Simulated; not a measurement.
# ZnAgF3, r2SCAN: a self-consistent calculation at fixed positions

Program: an electronic-structure code (development build), plane waves with its own PAW datasets. The cell matches entry 4119063 of the Crystallography Open Database, at 0.977 times its volume per atom.

## Input

Lengths are in Å, energies in eV and positions fractional. Keys for the starting density, mixing and convergence are left out.

```yaml
crystal:
  lattice:
    - [3.859299, 0.0, 0.0]
    - [0.0, 3.859299, 0.0]
    - [0.0, 0.0, 3.859299]
  atoms:
    - { symbol: Zn, position: [0.5, 0.5, 0.5] }
    - { symbol: Ag, position: [0.0, 0.0, 0.0] }
    - { symbol: F, position: [0.5, 0.5, 0.0] }
    - { symbol: F, position: [0.0, 0.5, 0.5] }
    - { symbol: F, position: [0.5, 0.0, 0.5] }
kpoints:
  mp_grid: { grid: [5, 5, 5], shift: [0.0, 0.0, 0.0] }
magnetization:
  spin_polarized: false
scf:
  occupations: { method: fermi_dirac }
  lower_state_search: "off"
hamiltonian:
  pseudopotentials: { kind: paw }
  xc: r2scan
basis:
  ecutwfc: 500
```

## Result

- Free energy: -13359.9610 eV per cell, -2671.9922 eV per atom (its zero depends on the PAW datasets)
- Energy extrapolated to zero smearing: -13359.9610 eV per cell
- Valence electrons: 52
- k-points at the start of the run: 10
- Spin: not polarised

Electrons near each atom are the smooth valence density's integral over a sphere (radii in Å: Zn 1.40, Ag 1.40, F 0.96). The spheres may overlap, only waves up to 11 Å⁻¹ are summed, and the values aren't ionic charges.

| Atom | Electrons |
|---|---|
| Zn 1 | 12.36 |
| Ag 2 | 17.67 |
| F 3 | 6.78 |
| F 4 | 6.78 |
| F 5 | 6.78 |

Long-wave Fourier components of the smooth valence density, as its integral over the cell times exp(-iG·r), in electrons:

| h k l | d, Å | Re | Im |
|---|---|---|---|
| 0 0 1 | 3.859 | -0.84 | 0.00 |
| 0 1 0 | 3.859 | -0.84 | 0.00 |
| 1 0 0 | 3.859 | -0.84 | 0.00 |
| 0 1 1 | 2.729 | 14.6 | 0.00 |
| 0 1 -1 | 2.729 | 14.6 | 0.00 |
| 1 0 1 | 2.729 | 14.6 | 0.00 |
| 1 0 -1 | 2.729 | 14.6 | 0.00 |
| 1 1 0 | 2.729 | 14.6 | 0.00 |
| 1 -1 0 | 2.729 | 14.6 | 0.00 |
| 1 1 1 | 2.228 | 16.1 | 0.00 |
| 1 1 -1 | 2.228 | 16.1 | 0.00 |
| 1 -1 1 | 2.228 | 16.1 | 0.00 |
| 1 -1 -1 | 2.228 | 16.1 | 0.00 |
| 0 0 2 | 1.930 | 26.0 | 0.00 |

This state isn't known to be the ground state.
